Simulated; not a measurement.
# S4Li2Nb2, LDA with spin-orbit coupling: a self-consistent calculation at fixed positions

Program: an electronic-structure code (development build), plane waves with its own PAW datasets. The cell is strained, with displaced atoms. It was generated, and needn't be a real material.

## Input

Lengths are in Å, energies in eV and positions fractional. Keys for the starting density, mixing and convergence are left out.

```yaml
crystal:
  lattice:
    - [1.692146, 2.814004, 0.122381]
    - [-1.643338, 2.785824, 0.074752]
    - [0.184456, 0.440772, 12.605801]
  atoms:
    - { symbol: S, position: [0.383666, 0.302838, 0.114674] }
    - { symbol: S, position: [0.701183, 0.705044, 0.627543] }
    - { symbol: S, position: [0.309902, 0.321369, 0.368486] }
    - { symbol: S, position: [0.70579, 0.600993, 0.866396] }
    - { symbol: Li, position: [0.979831, 0.02663, 0.989868] }
    - { symbol: Li, position: [0.972687, 0.061488, 0.50835] }
    - { symbol: Nb, position: [0.038241, 0.997456, 0.244281], spin: 1, spin_axis: [0.01462, 0.03494, 0.99928] }
    - { symbol: Nb, position: [0.036675, 0.968475, 0.751022], spin: 1, spin_axis: [0.01462, 0.03494, 0.99928] }
kpoints:
  mp_grid: { grid: [6, 6, 2], shift: [0.5, 0.5, 0.5] }
magnetization:
  noncollinear: true
  spin_orbit: true
scf:
  occupations: { method: gaussian, width: 0.0904 }
hamiltonian:
  pseudopotentials: { kind: paw_fr }
  xc: lda
basis:
  ecutwfc: 420
```

## Result

- Free energy: -12779.3446 eV per cell, -1597.4181 eV per atom (its zero depends on the PAW datasets)
- Energy extrapolated to zero smearing: -12779.3446 eV per cell
- Valence electrons: 56
- k-points at the start of the run: 72
- Spin: spinor wavefunctions, with every site's spin moment under 0.01 μB

Electrons near each atom are the smooth valence density's integral over a sphere (radii in Å: S 1.32, Li 1.40, Nb 1.40). The spheres may overlap, only waves up to 11 Å⁻¹ are summed, and the values aren't ionic charges.

| Atom | Electrons |
|---|---|
| S 1 | 5.55 |
| S 2 | 5.63 |
| S 3 | 5.57 |
| S 4 | 5.72 |
| Li 5 | 3.22 |
| Li 6 | 3.13 |
| Nb 7 | 11.60 |
| Nb 8 | 11.80 |

Long-wave Fourier components of the smooth valence density, as the integral over the cell of the density times exp(-iG·r), in electrons:

| h k l | d, Å | Re | Im |
|---|---|---|---|
| 0 0 1 | 12.579 | 0.79 | 0.71 |
| 0 0 2 | 6.289 | -17.3 | -0.60 |
| 0 0 3 | 4.193 | -0.51 | -0.07 |
| 0 0 4 | 3.145 | 6.72 | -0.73 |
| 1 0 0 | 2.883 | 12.1 | -1.64 |
| 1 0 1 | 2.848 | -6.59 | 1.21 |
| 0 1 0 | 2.844 | 11.7 | -0.33 |
| 1 1 0 | 2.795 | 10.6 | -1.69 |
| 0 1 1 | 2.781 | -6.91 | -0.98 |
| 1 0 -1 | 2.774 | 5.43 | -0.90 |
| 1 1 1 | 2.769 | 5.43 | 0.33 |
| 0 1 -1 | 2.767 | 6.20 | 0.03 |
| 1 1 -1 | 2.689 | -2.19 | -0.04 |
| 1 0 2 | 2.683 | -7.65 | 3.57 |

This state isn't known to be the ground state.
